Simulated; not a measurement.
# Al2F6YRb, r2SCAN: a self-consistent calculation at fixed positions

Program: an electronic-structure code (development build), plane waves with its own PAW datasets. The cell is a known structure type with other elements put in, at an estimated volume. It was generated, and needn't be a real material.

## Input

Lengths are in Å, energies in eV and positions fractional. Keys for the starting density, mixing and convergence are left out.

```yaml
crystal:
  lattice:
    - [0.0, 4.26509, 4.26509]
    - [4.26509, 0.0, 4.26509]
    - [4.26509, 4.26509, 0.0]
  atoms:
    - { symbol: Al, position: [0.25, 0.25, 0.25] }
    - { symbol: Al, position: [0.75, 0.75, 0.75] }
    - { symbol: F, position: [0.78, 0.22, 0.22] }
    - { symbol: F, position: [0.22, 0.78, 0.22] }
    - { symbol: F, position: [0.22, 0.78, 0.78] }
    - { symbol: F, position: [0.78, 0.22, 0.78] }
    - { symbol: F, position: [0.22, 0.22, 0.78] }
    - { symbol: F, position: [0.78, 0.78, 0.22] }
    - { symbol: "Y", position: [0.0, 0.0, 0.0] }
    - { symbol: Rb, position: [0.5, 0.5, 0.5] }
kpoints:
  mp_grid: { grid: [4, 4, 4], shift: [0.0, 0.0, 0.0] }
magnetization:
  spin_polarized: false
scf:
  occupations: { method: fermi_dirac }
  lower_state_search: "off"
hamiltonian:
  pseudopotentials: { kind: paw }
  xc: r2scan
basis:
  ecutwfc: 500
```

## Result

- Free energy: -13079.3453 eV per cell, -1307.9345 eV per atom (its zero depends on the PAW datasets)
- Energy extrapolated to zero smearing: -13079.3453 eV per cell
- Valence electrons: 68
- k-points at the start of the run: 8
- Spin: not polarised

Electrons near each atom are the smooth valence density's integral over a sphere (radii in Å: Al 1.40, F 0.96, Y 1.40, Rb 1.40). The spheres may overlap, only waves up to 11 Å⁻¹ are summed, and the values aren't ionic charges.

| Atom | Electrons |
|---|---|
| Al 1 | 1.43 |
| Al 2 | 1.43 |
| F 3 | 6.85 |
| F 4 | 6.85 |
| F 5 | 6.85 |
| F 6 | 6.85 |
| F 7 | 6.85 |
| F 8 | 6.85 |
| Y 9 | 11.15 |
| Rb 10 | 7.73 |

Long-wave Fourier components of the smooth valence density, as its integral over the cell times exp(-iG·r), in electrons:

| h k l | d, Å | Re | Im |
|---|---|---|---|
| 0 0 1 | 4.925 | 8.73 | 0.00 |
| 0 1 0 | 4.925 | 8.73 | 0.00 |
| 1 0 0 | 4.925 | 8.73 | 0.00 |
| 1 1 1 | 4.925 | 8.73 | 0.00 |
| 0 1 1 | 4.265 | 24.7 | 0.00 |
| 1 0 1 | 4.265 | 24.7 | 0.00 |
| 1 1 0 | 4.265 | 24.7 | 0.00 |
| 0 1 -1 | 3.016 | 1.04 | 0.00 |
| 1 0 -1 | 3.016 | 1.04 | 0.00 |
| 1 1 2 | 3.016 | 1.04 | 0.00 |
| 1 -1 0 | 3.016 | 1.04 | 0.00 |
| 1 2 1 | 3.016 | 1.04 | 0.00 |
| 2 1 1 | 3.016 | 1.04 | 0.00 |
| 0 1 2 | 2.572 | -0.48 | 0.00 |

This state isn't known to be the ground state.
